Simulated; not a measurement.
# H4Ti2Fe2, PBE: a self-consistent calculation at fixed positions

Program: an electronic-structure code (development build), plane waves with its own PAW datasets. The cell matches entry 1525207 of the Crystallography Open Database, at 0.996 times its volume per atom.

## Input

Lengths are in Å, energies in eV and positions fractional. Keys for the starting density, mixing and convergence are left out.

```yaml
crystal:
  lattice:
    - [4.700856, 0.0, 0.0]
    - [-0.575615, 4.654417, 0.0]
    - [0.0, 0.0, 2.830698]
  atoms:
    - { symbol: H, position: [0.0, 0.0, 0.0] }
    - { symbol: Ti, position: [0.274, 0.231, 0.5] }
    - { symbol: Ti, position: [0.726, 0.769, 0.5] }
    - { symbol: H, position: [0.5, 0.0, 0.0] }
    - { symbol: H, position: [0.0, 0.5, 0.5] }
    - { symbol: H, position: [0.5, 0.5, 0.0] }
    - { symbol: Fe, position: [0.2, 0.736, 0.0] }
    - { symbol: Fe, position: [0.8, 0.264, 0.0] }
kpoints:
  mp_grid: { grid: [4, 4, 6], shift: [0.5, 0.0, 0.0] }
magnetization:
  spin_polarized: false
scf:
  occupations: { method: fermi_dirac }
  lower_state_search: "off"
hamiltonian:
  pseudopotentials: { kind: paw }
  xc: pbe
basis:
  ecutwfc: 420
```

## Result

- Free energy: -14025.7981 eV per cell, -1753.2248 eV per atom (its zero depends on the PAW datasets)
- Energy extrapolated to zero smearing: -14025.7025 eV per cell
- Valence electrons: 60
- k-points at the start of the run: 32
- Spin: not polarised

Electrons near each atom are the smooth valence density's integral over a sphere (radii in Å: H 0.66, Ti 1.40, Fe 1.40). The spheres may overlap, only waves up to 11 Å⁻¹ are summed, and the values aren't ionic charges.

| Atom | Electrons |
|---|---|
| H 1 | 0.77 |
| Ti 2 | 11.15 |
| Ti 3 | 11.15 |
| H 4 | 0.72 |
| H 5 | 0.70 |
| H 6 | 0.69 |
| Fe 7 | 16.15 |
| Fe 8 | 16.15 |

Long-wave Fourier components of the smooth valence density, as its integral over the cell times exp(-iG·r), in electrons:

| h k l | d, Å | Re | Im |
|---|---|---|---|
| 1 0 0 | 4.665 | 5.69 | 0.00 |
| 0 1 0 | 4.654 | -0.14 | 0.00 |
| 1 -1 0 | 3.518 | -8.51 | 0.00 |
| 1 1 0 | 3.110 | 6.58 | 0.00 |
| 0 0 1 | 2.831 | 9.50 | 0.00 |
| 1 0 1 | 2.420 | 6.89 | 0.00 |
| 1 0 -1 | 2.420 | 6.89 | 0.00 |
| 0 1 1 | 2.418 | -2.11 | 0.00 |
| 0 1 -1 | 2.418 | -2.11 | 0.00 |
| 2 0 0 | 2.333 | -24.6 | 0.00 |
| 0 2 0 | 2.327 | -28.1 | 0.00 |
| 1 -1 1 | 2.205 | -27.3 | 0.00 |
| 1 -1 -1 | 2.205 | -27.3 | 0.00 |
| 2 -1 0 | 2.196 | -13.7 | 0.00 |

This state isn't known to be the ground state.
